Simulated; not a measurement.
# Mn2V2As2, a composed functional: a self-consistent calculation at fixed positions

Program: an electronic-structure code (development build), plane waves with its own PAW datasets. The cell matches entry 1008988 of the Crystallography Open Database, at 1.022 times its volume per atom.

## Input

Lengths are in Å, energies in eV and positions fractional. Keys for the starting density, mixing and convergence are left out.

```yaml
crystal:
  lattice:
    - [3.748963, 0.0, 0.0]
    - [0.0, 3.748963, 0.0]
    - [0.0, 0.0, 6.529964]
  atoms:
    - { symbol: Mn, position: [0.0, 0.5, 0.351] }
    - { symbol: Mn, position: [0.5, 0.0, 0.649] }
    - { symbol: V, position: [0.0, 0.0, 0.0] }
    - { symbol: V, position: [0.5, 0.5, 0.0] }
    - { symbol: As, position: [0.0, 0.5, 0.727] }
    - { symbol: As, position: [0.5, 0.0, 0.273] }
kpoints:
  mp_grid: { grid: [3, 3, 2], shift: [0, 0, 0] }
magnetization:
  spin_polarized: false
scf:
  occupations: { method: fermi_dirac, width: 0.122 }
hamiltonian:
  pseudopotentials: { kind: paw }
  xc: { preset: r2scan0, exx: 0.098 }
basis:
  ecutwfc: 500
```

## Result

The hybrid ran on the mesh above. Its free energy and density were then corrected to a 5×5×3 mesh, by adding the change that an r2SCAN run showed between the two meshes.

- Free energy: -23365.2187 eV per cell, -3894.2031 eV per atom (its zero depends on the PAW datasets)
- Valence electrons: 86
- k-points at the start of the run: 6
- Spin: not polarised

Electrons near each atom are the smooth valence density's integral over a sphere (radii in Å: Mn 1.40, V 1.40, As 1.40). The spheres may overlap, only waves up to 11 Å⁻¹ are summed, and the values aren't ionic charges.

| Atom | Electrons |
|---|---|
| Mn 1 | 14.34 |
| Mn 2 | 14.34 |
| V 3 | 12.32 |
| V 4 | 12.32 |
| As 5 | 14.40 |
| As 6 | 14.40 |

Long-wave Fourier components of the smooth valence density, as its integral over the cell times exp(-iG·r), in electrons:

| h k l | d, Å | Re | Im |
|---|---|---|---|
| 0 0 1 | 6.530 | 3.12 | 0.00 |
| 0 0 2 | 3.265 | -9.15 | 0.00 |
| 0 1 1 | 3.251 | 0.00 | -3.29 |
| 0 1 -1 | 3.251 | 0.00 | 3.29 |
| 1 0 1 | 3.251 | 0.00 | 3.29 |
| 1 0 -1 | 3.251 | 0.00 | -3.29 |
| 1 1 0 | 2.651 | -22.6 | 0.00 |
| 1 -1 0 | 2.651 | -22.6 | 0.00 |
| 0 1 2 | 2.462 | 0.00 | -12.2 |
| 0 1 -2 | 2.462 | 0.00 | 12.2 |
| 1 0 2 | 2.462 | 0.00 | 12.2 |
| 1 0 -2 | 2.462 | 0.00 | -12.2 |
| 1 1 1 | 2.456 | 27.1 | 0.00 |
| 1 1 -1 | 2.456 | 27.1 | 0.00 |

This state isn't known to be the ground state.
